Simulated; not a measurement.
# Zr4Pd2, a composed functional +U: a self-consistent calculation at fixed positions

Program: an electronic-structure code (development build), plane waves with its own PAW datasets. The cell is strained, with displaced atoms. It was generated, and needn't be a real material.

## Input

Lengths are in Å, energies in eV and positions fractional. Keys for the starting density, mixing and convergence are left out.

```yaml
crystal:
  lattice:
    - [-0.048551, 6.663154, 0.015711]
    - [3.363977, -0.024275, -0.009704]
    - [1.685823, 1.64072, -5.464995]
  atoms:
    - { symbol: Zr, position: [0.145153, 0.386111, 0.360783] }
    - { symbol: Zr, position: [0.691121, 0.38854, 0.311278] }
    - { symbol: Zr, position: [0.320157, 0.687787, 0.674112] }
    - { symbol: Zr, position: [0.835966, 0.694556, 0.732179] }
    - { symbol: Pd, position: [0.941308, 0.018241, 0.036828] }
    - { symbol: Pd, position: [0.500028, 0.983689, 0.022341] }
kpoints:
  mp_grid: { grid: [3, 6, 4], shift: [0.0, 0.0, 0.5] }
magnetization:
  spin_polarized: false
scf:
  occupations: { method: fermi_dirac }
  lower_state_search: "off"
hamiltonian:
  pseudopotentials: { kind: paw }
  xc: { exchange: r2scan, correlation: pbesol }
  hubbard:
    projectors: all-electron-ortho-atomic
    sites: [{ species: Zr, l: d, u_eff: 1.77 }]
basis:
  ecutwfc: 500
```

## Result

- Free energy: -30789.6244 eV per cell, -5131.6041 eV per atom (its zero depends on the PAW datasets)
- Energy extrapolated to zero smearing: -30789.5521 eV per cell
- Valence electrons: 84
- k-points at the start of the run: 36
- Spin: not polarised

Electrons near each atom are the smooth valence density's integral over a sphere (radii in Å: Zr 1.40, Pd 1.40). The spheres may overlap, only waves up to 11 Å⁻¹ are summed, and the values aren't ionic charges.

| Atom | Electrons |
|---|---|
| Zr 1 | 10.03 |
| Zr 2 | 10.11 |
| Zr 3 | 9.94 |
| Zr 4 | 10.09 |
| Pd 5 | 17.65 |
| Pd 6 | 17.37 |

Eigenvalues of the Hubbard occupation matrices (for one spin):

- Zr 1 4d: 0.28 0.29 0.30 0.34 0.37
- Zr 2 4d: 0.23 0.27 0.29 0.38 0.41
- Zr 3 4d: 0.26 0.30 0.31 0.33 0.36
- Zr 4 4d: 0.25 0.28 0.29 0.38 0.40

Long-wave Fourier components of the smooth valence density, as the integral over the cell of the density times exp(-iG·r), in electrons:

| h k l | d, Å | Re | Im |
|---|---|---|---|
| 1 0 0 | 6.381 | 2.29 | 6.80 |
| 0 0 1 | 5.464 | 15.7 | -4.00 |
| 1 0 1 | 4.905 | 0.74 | 8.48 |
| 1 0 -1 | 3.663 | -4.66 | 9.16 |
| 0 1 1 | 3.220 | 12.1 | 0.11 |
| 0 1 0 | 3.210 | 10.4 | 3.42 |
| 2 0 0 | 3.191 | 8.16 | 8.33 |
| 2 0 1 | 3.182 | 9.40 | 5.91 |
| 1 -1 0 | 2.989 | -3.08 | 6.69 |
| 1 1 1 | 2.959 | -2.82 | 0.13 |
| 1 0 2 | 2.822 | -2.45 | 0.55 |
| 1 -1 -1 | 2.797 | -0.99 | 2.40 |
| 1 1 0 | 2.760 | -0.77 | 0.85 |
| 0 0 2 | 2.732 | 7.42 | -4.54 |

This state isn't known to be the ground state.
